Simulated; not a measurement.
# Tl2GeSnBi4, r2SCAN: a self-consistent calculation at fixed positions

Program: an electronic-structure code (development build), plane waves with its own PAW datasets. The cell is a known structure type with other elements put in, then strained and with its atoms displaced. It was generated, and needn't be a real material.

## Input

Lengths are in Å, energies in eV and positions fractional. Keys for the starting density, mixing and convergence are left out.

```yaml
crystal:
  lattice:
    - [-4.018145, 4.05423, 3.490997]
    - [4.056143, -4.191928, 3.697133]
    - [4.045909, 4.219692, -3.652552]
  atoms:
    - { symbol: Tl, position: [0.505577, 0.018556, 0.500528] }
    - { symbol: Tl, position: [0.003124, 0.507196, 0.499714] }
    - { symbol: Ge, position: [0.494697, 0.517057, 0.006344] }
    - { symbol: Sn, position: [0.042465, 0.018542, 0.026654] }
    - { symbol: Bi, position: [0.413157, 0.408836, 0.352888] }
    - { symbol: Bi, position: [0.577727, 0.926302, 0.986857] }
    - { symbol: Bi, position: [0.035317, 0.07595, 0.618822] }
    - { symbol: Bi, position: [0.940404, 0.590559, 0.019305] }
kpoints:
  mp_grid: { grid: [4, 4, 3], shift: [0.0, 0.0, 0.5] }
magnetization:
  spin_polarized: false
scf:
  occupations: { method: fermi_dirac }
  lower_state_search: "off"
hamiltonian:
  pseudopotentials: { kind: paw }
  xc: r2scan
basis:
  ecutwfc: 500
```

## Result

- Free energy: -82900.2043 eV per cell, -10362.5255 eV per atom (its zero depends on the PAW datasets)
- Energy extrapolated to zero smearing: -82900.1353 eV per cell
- Valence electrons: 114
- k-points at the start of the run: 26
- Spin: not polarised

Electrons near each atom are the smooth valence density's integral over a sphere (radii in Å: Tl 1.40, Ge 1.40, Sn 1.40, Bi 1.40). The spheres may overlap, only waves up to 11 Å⁻¹ are summed, and the values aren't ionic charges.

| Atom | Electrons |
|---|---|
| Tl 1 | 11.23 |
| Tl 2 | 11.23 |
| Ge 3 | 12.85 |
| Sn 4 | 12.57 |
| Bi 5 | 13.02 |
| Bi 6 | 12.91 |
| Bi 7 | 12.81 |
| Bi 8 | 12.90 |

Long-wave Fourier components of the smooth valence density, as its integral over the cell times exp(-iG·r), in electrons:

| h k l | d, Å | Re | Im |
|---|---|---|---|
| 0 0 1 | 5.808 | 10.7 | -4.38 |
| 1 -1 0 | 5.767 | 12.4 | 1.66 |
| 0 1 -1 | 5.530 | -0.57 | 4.45 |
| 0 1 0 | 5.405 | 0.40 | -0.94 |
| 1 0 -1 | 5.346 | 0.47 | -0.39 |
| 1 0 0 | 5.322 | 0.85 | -2.11 |
| 1 -1 1 | 4.135 | 9.51 | -3.97 |
| 1 -1 -1 | 4.051 | 17.2 | 2.70 |
| 1 1 -1 | 3.592 | -1.36 | -4.66 |
| 0 1 -2 | 3.325 | 0.52 | 22.9 |
| 1 -2 1 | 3.323 | -2.36 | 17.1 |
| 1 -2 0 | 3.274 | -2.51 | 24.0 |
| 1 0 -2 | 3.262 | -0.91 | 26.2 |
| 1 0 1 | 3.246 | -5.74 | 17.3 |

This state isn't known to be the ground state.
